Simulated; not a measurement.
# N2Bi4, r2SCAN: a self-consistent calculation at fixed positions

Program: an electronic-structure code (development build), plane waves with its own PAW datasets. The cell is a known structure type with other elements put in, at an estimated volume. It was generated, and needn't be a real material.

## Input

Lengths are in Å, energies in eV and positions fractional. Keys for the starting density, mixing and convergence are left out.

```yaml
crystal:
  lattice:
    - [-3.132885, 3.132885, 2.679959]
    - [3.132885, -3.132885, 2.679959]
    - [3.132885, 3.132885, -2.679959]
  atoms:
    - { symbol: "N", position: [0.25, 0.25, 0.0] }
    - { symbol: "N", position: [0.75, 0.75, 0.0] }
    - { symbol: Bi, position: [0.6529, 0.1529, 0.8058] }
    - { symbol: Bi, position: [0.1529, 0.3471, 0.5] }
    - { symbol: Bi, position: [0.3471, 0.8471, 0.1942] }
    - { symbol: Bi, position: [0.8471, 0.6529, 0.5] }
kpoints:
  mp_grid: { grid: [5, 5, 4], shift: [0.0, 0.0, 0.5] }
magnetization:
  spin_polarized: false
scf:
  occupations: { method: fermi_dirac }
  lower_state_search: "off"
hamiltonian:
  pseudopotentials: { kind: paw }
  xc: r2scan
basis:
  ecutwfc: 500
```

## Result

- Free energy: -50403.7384 eV per cell, -8400.6231 eV per atom (its zero depends on the PAW datasets)
- Energy extrapolated to zero smearing: -50403.6831 eV per cell
- Valence electrons: 70
- k-points at the start of the run: 30
- Spin: not polarised

Electrons near each atom are the smooth valence density's integral over a sphere (radii in Å: N 1.02, Bi 1.40). The spheres may overlap, only waves up to 11 Å⁻¹ are summed, and the values aren't ionic charges.

| Atom | Electrons |
|---|---|
| N 1 | 4.54 |
| N 2 | 4.54 |
| Bi 3 | 12.93 |
| Bi 4 | 12.93 |
| Bi 5 | 12.93 |
| Bi 6 | 12.93 |

Long-wave Fourier components of the smooth valence density, as its integral over the cell times exp(-iG·r), in electrons:

| h k l | d, Å | Re | Im |
|---|---|---|---|
| 0 0 1 | 4.431 | -5.70 | 0.00 |
| 1 -1 0 | 4.431 | -5.70 | 0.00 |
| 1 -1 1 | 3.133 | -4.20 | 0.00 |
| 1 -1 -1 | 3.133 | -4.20 | 0.00 |
| 1 1 -1 | 2.680 | 21.5 | 0.00 |
| 0 1 1 | 2.483 | 19.2 | 0.00 |
| 0 1 -2 | 2.483 | -19.2 | 0.00 |
| 1 0 1 | 2.483 | -19.2 | 0.00 |
| 1 -2 1 | 2.483 | 19.2 | 0.00 |
| 1 0 -2 | 2.483 | 19.2 | 0.00 |
| 2 -1 0 | 2.483 | 19.2 | 0.00 |
| 2 -1 -1 | 2.483 | -19.2 | 0.00 |
| 1 -2 0 | 2.483 | -19.2 | 0.00 |
| 0 2 -1 | 2.293 | -12.3 | 0.00 |

This state isn't known to be the ground state.
